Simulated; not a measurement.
# PbCl4, PBE: a self-consistent calculation at fixed positions

Program: an electronic-structure code (development build), plane waves with its own PAW datasets. The system is an isolated atom, molecule or cluster in a periodic box.

## Input

Lengths are in Å, energies in eV and positions fractional. Keys for the starting density, mixing and convergence are left out.

```yaml
crystal:
  lattice:
    - [13.480698, 0.0, 0.0]
    - [0.0, 12.884012, 0.0]
    - [0.0, 0.0, 13.29852]
  atoms:
    - { symbol: Pb, position: [0.489903463, 0.505952482, 0.516208384] }
    - { symbol: Cl, position: [0.464469091, 0.374962636, 0.636724749] }
    - { symbol: Cl, position: [0.494082008, 0.429519962, 0.363275251] }
    - { symbol: Cl, position: [0.641634055, 0.58927371, 0.552087817] }
    - { symbol: Cl, position: [0.358365945, 0.625037364, 0.527011576] }
kpoints:
  mp_grid: { grid: [1, 1, 1], shift: [0.0, 0.0, 0.0] }
magnetization:
  spin_polarized: false
scf:
  occupations: { method: fermi_dirac }
  lower_state_search: "off"
hamiltonian:
  pseudopotentials: { kind: paw }
  xc: pbe
basis:
  ecutwfc: 420
```

## Result

- Free energy: -16227.1926 eV per cell, -3245.4385 eV per atom (its zero depends on the PAW datasets)
- Energy extrapolated to zero smearing: -16227.1926 eV per cell
- Valence electrons: 42
- k-points at the start of the run: 1
- Spin: not polarised

Electrons near each atom are the smooth valence density's integral over a sphere (radii in Å: Pb 1.40, Cl 1.28). The spheres may overlap, only waves up to 11 Å⁻¹ are summed, and the values aren't ionic charges.

| Atom | Electrons |
|---|---|
| Pb 1 | 12.25 |
| Cl 2 | 6.19 |
| Cl 3 | 6.24 |
| Cl 4 | 6.18 |
| Cl 5 | 6.18 |

Long-wave Fourier components of the smooth valence density, as its integral over the cell times exp(-iG·r), in electrons:

| h k l | d, Å | Re | Im |
|---|---|---|---|
| 1 0 0 | 13.481 | -35.2 | -2.60 |
| 0 0 1 | 13.299 | -35.2 | 4.71 |
| 0 1 0 | 12.884 | -34.6 | 1.20 |
| 1 0 1 | 9.467 | 29.3 | -1.12 |
| 1 0 -1 | 9.467 | 28.8 | 5.34 |
| 1 1 0 | 9.314 | 29.3 | 3.06 |
| 1 -1 0 | 9.314 | 29.7 | -0.38 |
| 0 1 1 | 9.253 | 28.7 | -6.36 |
| 0 1 -1 | 9.253 | 29.8 | -0.55 |
| 1 1 1 | 7.629 | -24.8 | 0.46 |
| 1 1 -1 | 7.629 | -24.9 | -1.31 |
| 1 -1 1 | 7.629 | -24.2 | 1.06 |
| 1 -1 -1 | 7.629 | -24.5 | -4.38 |
| 2 0 0 | 6.740 | 20.8 | 4.58 |

This state isn't known to be the ground state.
